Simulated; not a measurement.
# O6Tb2H6Pt, r2SCAN: a self-consistent calculation at fixed positions

Program: an electronic-structure code (development build), plane waves with its own PAW datasets. The cell is a crystal's, with a point defect. It was generated, and needn't be a real material.

## Input

Lengths are in Å, energies in eV and positions fractional. Keys for the starting density, mixing and convergence are left out.

```yaml
crystal:
  lattice:
    - [6.709203, -0.010491, 0.012362]
    - [-3.363687, 5.665141, 0.017944]
    - [0.007055, 0.015898, 3.764557]
  atoms:
    - { symbol: O, position: [0.394788, 0.310414, 0.24764] }
    - { symbol: O, position: [0.083032, 0.394546, 0.750173] }
    - { symbol: O, position: [0.688763, 0.085905, 0.254152] }
    - { symbol: O, position: [0.606442, 0.686135, 0.752604] }
    - { symbol: O, position: [0.918012, 0.604749, 0.248906] }
    - { symbol: O, position: [0.315487, 0.916289, 0.747898] }
    - { symbol: Tb, position: [0.33288, 0.668661, 0.253843] }
    - { symbol: Tb, position: [0.665486, 0.332461, 0.745424] }
    - { symbol: H, position: [0.275901, 0.142873, 0.250407] }
    - { symbol: H, position: [0.131929, 0.277191, 0.748167] }
    - { symbol: H, position: [0.857234, 0.134324, 0.249708] }
    - { symbol: H, position: [0.723163, 0.857059, 0.750695] }
    - { symbol: H, position: [0.865002, 0.724542, 0.252753] }
    - { symbol: H, position: [0.144363, 0.869397, 0.75086] }
    - { symbol: Pt, position: [0.049067, 0.019699, 0.034949] }
kpoints:
  mp_grid: { grid: [3, 3, 5], shift: [0.0, 0.0, 0.0] }
magnetization:
  spin_polarized: false
scf:
  occupations: { method: fermi_dirac }
  lower_state_search: standard
hamiltonian:
  pseudopotentials: { kind: paw }
  xc: r2scan
basis:
  ecutwfc: 500
```

## Result

- Free energy: -35952.5412 eV per cell, -2396.8361 eV per atom (its zero depends on the PAW datasets)
- Energy extrapolated to zero smearing: -35952.4919 eV per cell
- Valence electrons: 98
- k-points at the start of the run: 23
- Spin: not polarised

Electrons near each atom are the smooth valence density's integral over a sphere (radii in Å: O 0.95, Tb 1.40, H 0.66, Pt 1.40). The spheres may overlap, only waves up to 11 Å⁻¹ are summed, and the values aren't ionic charges.

| Atom | Electrons |
|---|---|
| O 1 | 5.84 |
| O 2 | 5.82 |
| O 3 | 5.80 |
| O 4 | 5.81 |
| O 5 | 5.78 |
| O 6 | 5.80 |
| Tb 7 | 16.52 |
| Tb 8 | 16.53 |
| H 9 | 1.21 |
| H 10 | 1.08 |
| H 11 | 1.00 |
| H 12 | 1.02 |
| H 13 | 0.98 |
| H 14 | 0.99 |
| Pt 15 | 17.26 |

Long-wave Fourier components of the smooth valence density, as its integral over the cell times exp(-iG·r), in electrons:

| h k l | d, Å | Re | Im |
|---|---|---|---|
| 1 -1 0 | 5.780 | -2.60 | -3.02 |
| 1 0 0 | 5.763 | -2.86 | -4.73 |
| 0 1 0 | 5.660 | -1.93 | -2.00 |
| 0 0 1 | 3.764 | 11.8 | -2.82 |
| 2 -1 0 | 3.355 | 24.1 | -5.14 |
| 1 -2 0 | 3.293 | 24.8 | -0.53 |
| 1 1 0 | 3.284 | 23.8 | -5.05 |
| 1 0 1 | 3.163 | -2.38 | -6.06 |
| 1 -1 -1 | 3.156 | -0.35 | 0.14 |
| 1 -1 1 | 3.153 | 23.4 | -4.24 |
| 0 1 1 | 3.147 | 23.3 | -3.93 |
| 1 0 -1 | 3.141 | 24.1 | -0.88 |
| 0 1 -1 | 3.122 | -1.08 | 1.38 |
| 2 -2 0 | 2.890 | -1.56 | -4.19 |

This state isn't known to be the ground state.
